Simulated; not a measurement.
# Sr4Pb2CdS9, r2SCAN: a self-consistent calculation at fixed positions

Program: an electronic-structure code (development build), plane waves with its own PAW datasets. The cell is a known structure type with other elements put in, then strained and with its atoms displaced. It was generated, and needn't be a real material.

## Input

Lengths are in Å, energies in eV and positions fractional. Keys for the starting density, mixing and convergence are left out.

```yaml
crystal:
  lattice:
    - [-0.006927, 4.032391, -0.006002]
    - [6.640616, -2.027556, 0.024296]
    - [2.572112, 0.017852, -15.049282]
  atoms:
    - { symbol: Sr, position: [0.76348, 0.498009, 0.875661] }
    - { symbol: Sr, position: [0.253497, 0.504196, 0.122583] }
    - { symbol: Sr, position: [0.34256, 0.694899, 0.562831] }
    - { symbol: Sr, position: [0.665344, 0.313704, 0.433264] }
    - { symbol: Pb, position: [0.049067, 0.099721, 0.684303] }
    - { symbol: Pb, position: [0.955742, 0.913149, 0.312678] }
    - { symbol: Cd, position: [0.993923, 0.999988, 0.998657] }
    - { symbol: S, position: [0.646522, 0.279224, 0.037528] }
    - { symbol: S, position: [0.365981, 0.722351, 0.960415] }
    - { symbol: S, position: [0.110777, 0.23041, 0.84415] }
    - { symbol: S, position: [0.904579, 0.773842, 0.157004] }
    - { symbol: S, position: [0.997764, 0.993736, 0.498904] }
    - { symbol: S, position: [0.707059, 0.412137, 0.611245] }
    - { symbol: S, position: [0.296799, 0.579412, 0.385244] }
    - { symbol: S, position: [0.417393, 0.825229, 0.725443] }
    - { symbol: S, position: [0.604882, 0.181299, 0.27079] }
kpoints:
  mp_grid: { grid: [5, 3, 2], shift: [0.0, 0.5, 0.5] }
magnetization:
  spin_polarized: false
scf:
  occupations: { method: fermi_dirac }
  lower_state_search: "off"
hamiltonian:
  pseudopotentials: { kind: paw }
  xc: r2scan
basis:
  ecutwfc: 500
```

## Result

- Free energy: -54501.0294 eV per cell, -3406.3143 eV per atom (its zero depends on the PAW datasets)
- Energy extrapolated to zero smearing: -54500.8856 eV per cell
- Valence electrons: 142
- k-points at the start of the run: 15
- Spin: not polarised

Electrons near each atom are the smooth valence density's integral over a sphere (radii in Å: Sr 1.40, Pb 1.40, Cd 1.40, S 1.32). The spheres may overlap, only waves up to 11 Å⁻¹ are summed, and the values aren't ionic charges.

| Atom | Electrons |
|---|---|
| Sr 1 | 8.14 |
| Sr 2 | 8.13 |
| Sr 3 | 8.16 |
| Sr 4 | 8.18 |
| Pb 5 | 11.83 |
| Pb 6 | 11.84 |
| Cd 7 | 18.55 |
| S 8 | 5.30 |
| S 9 | 5.31 |
| S 10 | 5.32 |
| S 11 | 5.31 |
| S 12 | 5.34 |
| S 13 | 5.35 |
| S 14 | 5.36 |
| S 15 | 5.27 |
| S 16 | 5.28 |

Long-wave Fourier components of the smooth valence density, as its integral over the cell times exp(-iG·r), in electrons:

| h k l | d, Å | Re | Im |
|---|---|---|---|
| 0 0 1 | 15.057 | 6.54 | -0.18 |
| 0 0 2 | 7.529 | 15.6 | 0.32 |
| 0 1 0 | 6.546 | 15.9 | -0.65 |
| 0 1 1 | 6.403 | 10.8 | 0.12 |
| 0 1 -1 | 5.670 | -1.99 | 0.18 |
| 0 1 2 | 5.402 | 1.65 | 0.45 |
| 0 0 3 | 5.019 | 24.1 | 1.07 |
| 0 1 -2 | 4.579 | -4.42 | 1.00 |
| 0 1 3 | 4.345 | 24.6 | 0.03 |
| 1 -1 0 | 3.858 | 20.9 | 1.33 |
| 1 0 0 | 3.849 | 23.4 | 0.88 |
| 1 -1 -1 | 3.779 | 16.2 | 0.67 |
| 1 0 1 | 3.776 | 16.8 | 0.37 |
| 0 0 4 | 3.764 | 3.68 | 0.46 |

This state isn't known to be the ground state.
